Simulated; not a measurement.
# B4Er2C4, PBE: a self-consistent calculation at fixed positions

Program: an electronic-structure code (development build), plane waves with its own PAW datasets. The cell is strained, with displaced atoms. It was generated, and needn't be a real material.

## Input

Lengths are in Å, energies in eV and positions fractional. Keys for the starting density, mixing and convergence are left out.

```yaml
crystal:
  lattice:
    - [5.461289, 0.103196, 0.085682]
    - [0.103196, 5.286829, -0.036546]
    - [0.056338, -0.02403, 3.47219]
  atoms:
    - { symbol: B, position: [0.368625, 0.86412, 0.511543] }
    - { symbol: B, position: [0.141943, 0.361177, 0.506967] }
    - { symbol: B, position: [0.649502, 0.144231, 0.483993] }
    - { symbol: B, position: [0.867258, 0.635161, 0.50974] }
    - { symbol: Er, position: [0.000996, 0.995884, 0.002419] }
    - { symbol: Er, position: [0.504671, 0.497236, 0.984639] }
    - { symbol: C, position: [0.153678, 0.666922, 0.503753] }
    - { symbol: C, position: [0.341888, 0.154556, 0.49166] }
    - { symbol: C, position: [0.835991, 0.336058, 0.499898] }
    - { symbol: C, position: [0.661356, 0.823866, 0.496277] }
kpoints:
  mp_grid: { grid: [4, 4, 5], shift: [0.5, 0.0, 0.0] }
magnetization:
  spin_polarized: false
scf:
  occupations: { method: fermi_dirac }
  lower_state_search: "off"
hamiltonian:
  pseudopotentials: { kind: paw }
  xc: pbe
basis:
  ecutwfc: 420
```

## Result

- Free energy: -25803.2142 eV per cell, -2580.3214 eV per atom (its zero depends on the PAW datasets)
- Energy extrapolated to zero smearing: -25802.7019 eV per cell
- Valence electrons: 72
- k-points at the start of the run: 40
- Spin: not polarised

Electrons near each atom are the smooth valence density's integral over a sphere (radii in Å: B 1.15, Er 1.40, C 1.06). The spheres may overlap, only waves up to 11 Å⁻¹ are summed, and the values aren't ionic charges.

| Atom | Electrons |
|---|---|
| B 1 | 3.78 |
| B 2 | 3.69 |
| B 3 | 3.72 |
| B 4 | 3.96 |
| Er 5 | 20.16 |
| Er 6 | 20.16 |
| C 7 | 4.26 |
| C 8 | 4.31 |
| C 9 | 4.34 |
| C 10 | 4.29 |

Long-wave Fourier components of the smooth valence density, as its integral over the cell times exp(-iG·r), in electrons:

| h k l | d, Å | Re | Im |
|---|---|---|---|
| 1 0 0 | 5.456 | 0.10 | 0.69 |
| 0 1 0 | 5.284 | -0.06 | 0.32 |
| 1 1 0 | 3.871 | 27.2 | -0.15 |
| 1 -1 0 | 3.724 | 26.7 | -1.68 |
| 0 0 1 | 3.471 | 14.0 | 1.28 |
| 1 0 1 | 2.972 | 0.11 | -1.24 |
| 0 1 -1 | 2.921 | 0.38 | 1.84 |
| 1 0 -1 | 2.886 | -0.11 | 1.51 |
| 0 1 1 | 2.881 | -0.15 | -1.82 |
| 2 0 0 | 2.728 | 22.5 | -0.96 |
| 0 2 0 | 2.642 | 21.6 | 0.90 |
| 1 1 1 | 2.600 | 30.4 | 1.42 |
| 1 -1 1 | 2.581 | 30.1 | 0.26 |
| 1 1 -1 | 2.569 | 29.7 | -0.80 |

This state isn't known to be the ground state.
